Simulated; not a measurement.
# LaCsNb2F7, r2SCAN: a self-consistent calculation at fixed positions

Program: an electronic-structure code (development build), plane waves with its own PAW datasets. The cell is a known structure type with other elements put in, at an estimated volume. It was generated, and needn't be a real material.

## Input

Lengths are in Å, energies in eV and positions fractional. Keys for the starting density, mixing and convergence are left out.

```yaml
crystal:
  lattice:
    - [4.047651, 0.0, 0.0]
    - [0.0, 4.047651, 0.0]
    - [0.0, 0.0, 11.5588]
  atoms:
    - { symbol: La, position: [0.0, 0.0, 0.0] }
    - { symbol: Cs, position: [0.0, 0.0, 0.5] }
    - { symbol: Nb, position: [0.5, 0.5, 0.20139] }
    - { symbol: Nb, position: [0.5, 0.5, 0.79861] }
    - { symbol: F, position: [0.0, 0.5, 0.1634] }
    - { symbol: F, position: [0.5, 0.0, 0.1634] }
    - { symbol: F, position: [0.0, 0.5, 0.8366] }
    - { symbol: F, position: [0.5, 0.0, 0.8366] }
    - { symbol: F, position: [0.5, 0.5, 0.3569] }
    - { symbol: F, position: [0.5, 0.5, 0.6431] }
    - { symbol: F, position: [0.5, 0.5, 0.0] }
kpoints:
  mp_grid: { grid: [5, 5, 2], shift: [0.5, 0.5, 0.0] }
magnetization:
  spin_polarized: false
scf:
  occupations: { method: fermi_dirac, width: 0.0388 }
  lower_state_search: "off"
hamiltonian:
  pseudopotentials: { kind: paw }
  xc: r2scan
basis:
  ecutwfc: 500
```

## Result

- Free energy: -26749.8935 eV per cell, -2431.8085 eV per atom (its zero depends on the PAW datasets)
- Energy extrapolated to zero smearing: -26749.8513 eV per cell
- Valence electrons: 95
- k-points at the start of the run: 12
- Spin: not polarised

Electrons near each atom are the smooth valence density's integral over a sphere (radii in Å: La 1.40, Cs 1.40, Nb 1.40, F 0.96). The spheres may overlap, only waves up to 11 Å⁻¹ are summed, and the values aren't ionic charges.

| Atom | Electrons |
|---|---|
| La 1 | 8.23 |
| Cs 2 | 6.68 |
| Nb 3 | 12.07 |
| Nb 4 | 12.07 |
| F 5 | 6.82 |
| F 6 | 6.82 |
| F 7 | 6.82 |
| F 8 | 6.82 |
| F 9 | 6.84 |
| F 10 | 6.84 |
| F 11 | 6.75 |

Long-wave Fourier components of the smooth valence density, as its integral over the cell times exp(-iG·r), in electrons:

| h k l | d, Å | Re | Im |
|---|---|---|---|
| 0 0 1 | 11.559 | 21.9 | 0.00 |
| 0 0 2 | 5.779 | -11.7 | 0.00 |
| 0 1 0 | 4.048 | -25.2 | 0.00 |
| 1 0 0 | 4.048 | -25.2 | 0.00 |
| 0 0 3 | 3.853 | -19.3 | 0.00 |
| 0 1 1 | 3.820 | -2.31 | 0.00 |
| 0 1 -1 | 3.820 | -2.31 | 0.00 |
| 1 0 1 | 3.820 | -2.31 | 0.00 |
| 1 0 -1 | 3.820 | -2.31 | 0.00 |
| 0 1 2 | 3.315 | 17.4 | 0.00 |
| 0 1 -2 | 3.315 | 17.4 | 0.00 |
| 1 0 2 | 3.315 | 17.4 | 0.00 |
| 1 0 -2 | 3.315 | 17.4 | 0.00 |
| 0 0 4 | 2.890 | -5.43 | 0.00 |

This state isn't known to be the ground state.
